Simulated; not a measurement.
# EuIrAl4Si2, r2SCAN: a self-consistent calculation at fixed positions

Program: an electronic-structure code (development build), plane waves with its own PAW datasets. The cell is disordered. It was generated, and needn't be a real material.

## Input

Lengths are in Å, energies in eV and positions fractional. Keys for the starting density, mixing and convergence are left out.

```yaml
crystal:
  lattice:
    - [5.171311, -1.067152, 0.998492]
    - [0.330126, 4.809283, -1.05837]
    - [-1.203862, -0.582466, 5.778059]
  atoms:
    - { symbol: Eu, position: [0.552606, 0.3485, 0.265272] }
    - { symbol: Ir, position: [0.8988, 0.841728, 0.637467] }
    - { symbol: Al, position: [0.72684, 0.802029, 0.042766] }
    - { symbol: Al, position: [0.126151, 0.767972, 0.233634] }
    - { symbol: Al, position: [0.745362, 0.33896, 0.731121] }
    - { symbol: Al, position: [0.214743, 0.537399, 0.734688] }
    - { symbol: Si, position: [0.081545, 0.257131, 0.001989] }
    - { symbol: Si, position: [0.432979, 0.900339, 0.56678] }
kpoints:
  mp_grid: { grid: [4, 4, 3], shift: [0.0, 0.5, 0.5] }
magnetization:
  spin_polarized: false
scf:
  occupations: { method: fermi_dirac }
  lower_state_search: standard
hamiltonian:
  pseudopotentials: { kind: paw }
  xc: r2scan
basis:
  ecutwfc: 500
```

## Result

- Free energy: -24161.1564 eV per cell, -3020.1446 eV per atom (its zero depends on the PAW datasets)
- Energy extrapolated to zero smearing: -24161.0608 eV per cell
- Valence electrons: 54
- k-points at the start of the run: 24
- Spin: not polarised

Electrons near each atom are the smooth valence density's integral over a sphere (radii in Å: Eu 1.40, Ir 1.40, Al 1.40, Si 1.40). The spheres may overlap, only waves up to 11 Å⁻¹ are summed, and the values aren't ionic charges.

| Atom | Electrons |
|---|---|
| Eu 1 | 14.86 |
| Ir 2 | 16.12 |
| Al 3 | 2.23 |
| Al 4 | 2.27 |
| Al 5 | 2.43 |
| Al 6 | 2.19 |
| Si 7 | 3.49 |
| Si 8 | 3.46 |

Long-wave Fourier components of the smooth valence density, as its integral over the cell times exp(-iG·r), in electrons:

| h k l | d, Å | Re | Im |
|---|---|---|---|
| 0 0 1 | 5.615 | -8.88 | -0.45 |
| 1 0 0 | 5.289 | -0.24 | 11.1 |
| 0 1 0 | 4.605 | -0.04 | 1.88 |
| 0 1 -1 | 4.305 | 11.4 | -19.0 |
| 1 0 -1 | 3.954 | -0.12 | -21.9 |
| 1 -1 0 | 3.824 | 12.6 | -13.4 |
| 1 0 1 | 3.754 | -4.25 | 12.6 |
| 1 -1 1 | 3.564 | -12.7 | 8.77 |
| 1 1 0 | 3.204 | 6.69 | 15.1 |
| 1 1 -1 | 3.151 | 0.50 | 1.32 |
| 0 1 1 | 3.104 | -17.7 | 3.24 |
| 1 -1 -1 | 2.869 | 2.20 | 0.33 |
| 0 1 -2 | 2.837 | -4.39 | 12.2 |
| 0 0 2 | 2.808 | -9.55 | -8.56 |

This state isn't known to be the ground state.
